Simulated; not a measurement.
# Rh3Ce, a composed functional: a self-consistent calculation at fixed positions

Program: an electronic-structure code (development build), plane waves with its own PAW datasets. The cell is a slab in vacuum. It was generated, and needn't be a real material.

## Input

Lengths are in Å, energies in eV and positions fractional. Keys for the starting density, mixing and convergence are left out.

```yaml
crystal:
  lattice:
    - [3.987474, 0.0, 0.0]
    - [0.013225, 4.002638, 0.0]
    - [0.0, 0.0, 19.28475904]
  atoms:
    - { symbol: Rh, position: [0.517677, 0.506696, 0.45347966], spin: 1.0 }
    - { symbol: Rh, position: [0.040993, 0.53649, 0.55352357], spin: 1.0 }
    - { symbol: Rh, position: [0.486001, 0.974167, 0.55923743], spin: 1.0 }
    - { symbol: Ce, position: [0.022029, 0.01872, 0.44076257], spin: 1.0 }
kpoints:
  mp_grid: { grid: [5, 5, 1], shift: [0.0, 0.5, 0.0] }
magnetization:
  spin_polarized: true
scf:
  occupations: { method: cold, width: 0.0188 }
hamiltonian:
  pseudopotentials: { kind: paw }
  xc: { exchange: r2scan, correlation: pbe }
efield:
  axis: 3
  dipole_correction: true
basis:
  ecutwfc: 500
```

## Result

- Free energy: -25830.9741 eV per cell, -6457.7435 eV per atom (its zero depends on the PAW datasets)
- Energy extrapolated to zero smearing: -25830.9740 eV per cell
- Valence electrons: 63
- k-points at the start of the run: 13
- Spin: collinear
- Total spin moment of the cell: about 2.8 μB

Electrons near each atom are the smooth valence density's integral over a sphere (radii in Å: Rh 1.40, Ce 1.40). The spheres may overlap, only waves up to 11 Å⁻¹ are summed, and the values aren't ionic charges. The spin moments are the program's own, from other spheres that don't overlap.

| Atom | Electrons | Spin moment, μB |
|---|---|---|
| Rh 1 | 16.34 | 0.24 |
| Rh 2 | 16.13 | 0.92 |
| Rh 3 | 16.05 | 1.07 |
| Ce 4 | 9.44 | -0.01 |

Long-wave Fourier components of the smooth valence density, as its integral over the cell times exp(-iG·r), in electrons:

| h k l | d, Å | Re | Im |
|---|---|---|---|
| 0 0 1 | 19.285 | -58.5 | 2.59 |
| 0 0 2 | 9.642 | 46.1 | -4.82 |
| 0 0 3 | 6.428 | -28.9 | 6.31 |
| 0 0 4 | 4.821 | 10.7 | -6.70 |
| 0 1 0 | 4.003 | -6.36 | 4.85 |
| 1 0 0 | 3.987 | -6.79 | -3.93 |
| 0 1 1 | 3.919 | 4.52 | -2.59 |
| 0 1 -1 | 3.919 | 8.18 | -6.45 |
| 1 0 1 | 3.905 | 8.04 | 4.53 |
| 1 0 -1 | 3.905 | 4.87 | 2.71 |
| 0 0 5 | 3.857 | 5.27 | 5.87 |
| 0 1 2 | 3.697 | -2.97 | -0.03 |
| 0 1 -2 | 3.697 | -9.60 | 7.24 |
| 1 0 2 | 3.685 | -8.41 | -4.76 |

This state isn't known to be the ground state. An open f shell has many self-consistent states, and a run often ends in a higher one.
